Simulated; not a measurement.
# B2La5N6, a composed functional: a self-consistent calculation at fixed positions

Program: an electronic-structure code (development build), plane waves with its own PAW datasets. The cell is strained, with displaced atoms. It was generated, and needn't be a real material.

## Input

Lengths are in Å, energies in eV and positions fractional. Keys for the starting density, mixing and convergence are left out.

```yaml
crystal:
  lattice:
    - [0.013818, 3.599377, -0.001932]
    - [6.178238, -1.776077, -0.005431]
    - [2.475973, 0.014, -8.587435]
  atoms:
    - { symbol: B, position: [0.948593, 0.888771, 0.598083] }
    - { symbol: B, position: [0.082883, 0.111305, 0.406728] }
    - { symbol: La, position: [0.374628, 0.754776, 0.371094] }
    - { symbol: La, position: [0.6299, 0.245866, 0.621218] }
    - { symbol: La, position: [0.273256, 0.583847, 0.831192] }
    - { symbol: La, position: [0.717677, 0.386234, 0.183175] }
    - { symbol: "N", position: [0.077945, 0.039995, 0.269112] }
    - { symbol: "N", position: [0.926031, 0.944675, 0.747722] }
    - { symbol: "N", position: [0.378841, 0.696972, 0.069433] }
    - { symbol: "N", position: [0.637694, 0.311318, 0.907573] }
    - { symbol: La, position: [0.002784, 0.005396, 0.991299] }
    - { symbol: "N", position: [0.177977, 0.33147, 0.423135] }
    - { symbol: "N", position: [0.842645, 0.662107, 0.582076] }
kpoints:
  mp_grid: { grid: [5, 3, 2], shift: [0.5, 0.5, 0.0] }
magnetization:
  spin_polarized: false
scf:
  occupations: { method: cold, width: 0.0311 }
  lower_state_search: "off"
hamiltonian:
  pseudopotentials: { kind: paw }
  xc: { exchange: rpw86, correlation: lyp }
basis:
  ecutwfc: 420
```

## Result

- Free energy: -34173.8408 eV per cell, -2628.7570 eV per atom (its zero depends on the PAW datasets)
- Energy extrapolated to zero smearing: -34173.8406 eV per cell
- Valence electrons: 91
- k-points at the start of the run: 16
- Spin: not polarised

Electrons near each atom are the smooth valence density's integral over a sphere (radii in Å: B 1.15, La 1.40, N 1.02). The spheres may overlap, only waves up to 11 Å⁻¹ are summed, and the values aren't ionic charges.

| Atom | Electrons |
|---|---|
| B 1 | 4.02 |
| B 2 | 4.33 |
| La 3 | 8.39 |
| La 4 | 8.39 |
| La 5 | 8.40 |
| La 6 | 8.32 |
| N 7 | 5.18 |
| N 8 | 5.12 |
| N 9 | 4.85 |
| N 10 | 4.92 |
| La 11 | 8.41 |
| N 12 | 5.19 |
| N 13 | 5.12 |

Long-wave Fourier components of the smooth valence density, as its integral over the cell times exp(-iG·r), in electrons:

| h k l | d, Å | Re | Im |
|---|---|---|---|
| 0 0 1 | 8.585 | -0.54 | 0.70 |
| 0 1 0 | 5.941 | 0.03 | -1.06 |
| 0 1 1 | 5.680 | -1.49 | -0.13 |
| 0 1 -1 | 4.352 | 0.64 | 1.10 |
| 0 0 2 | 4.292 | 1.10 | 2.83 |
| 0 1 2 | 4.056 | -1.12 | 0.79 |
| 1 0 0 | 3.451 | 4.66 | -0.41 |
| 1 -1 0 | 3.438 | 4.60 | -0.57 |
| 1 0 1 | 3.297 | -8.79 | 1.03 |
| 1 -1 -1 | 3.283 | -4.04 | 1.03 |
| 1 0 -1 | 3.115 | 4.31 | -0.75 |
| 1 -1 1 | 3.107 | 1.13 | 1.78 |
| 0 1 -2 | 3.095 | -1.42 | 0.19 |
| 0 2 1 | 3.085 | 11.4 | 1.12 |

This state isn't known to be the ground state.
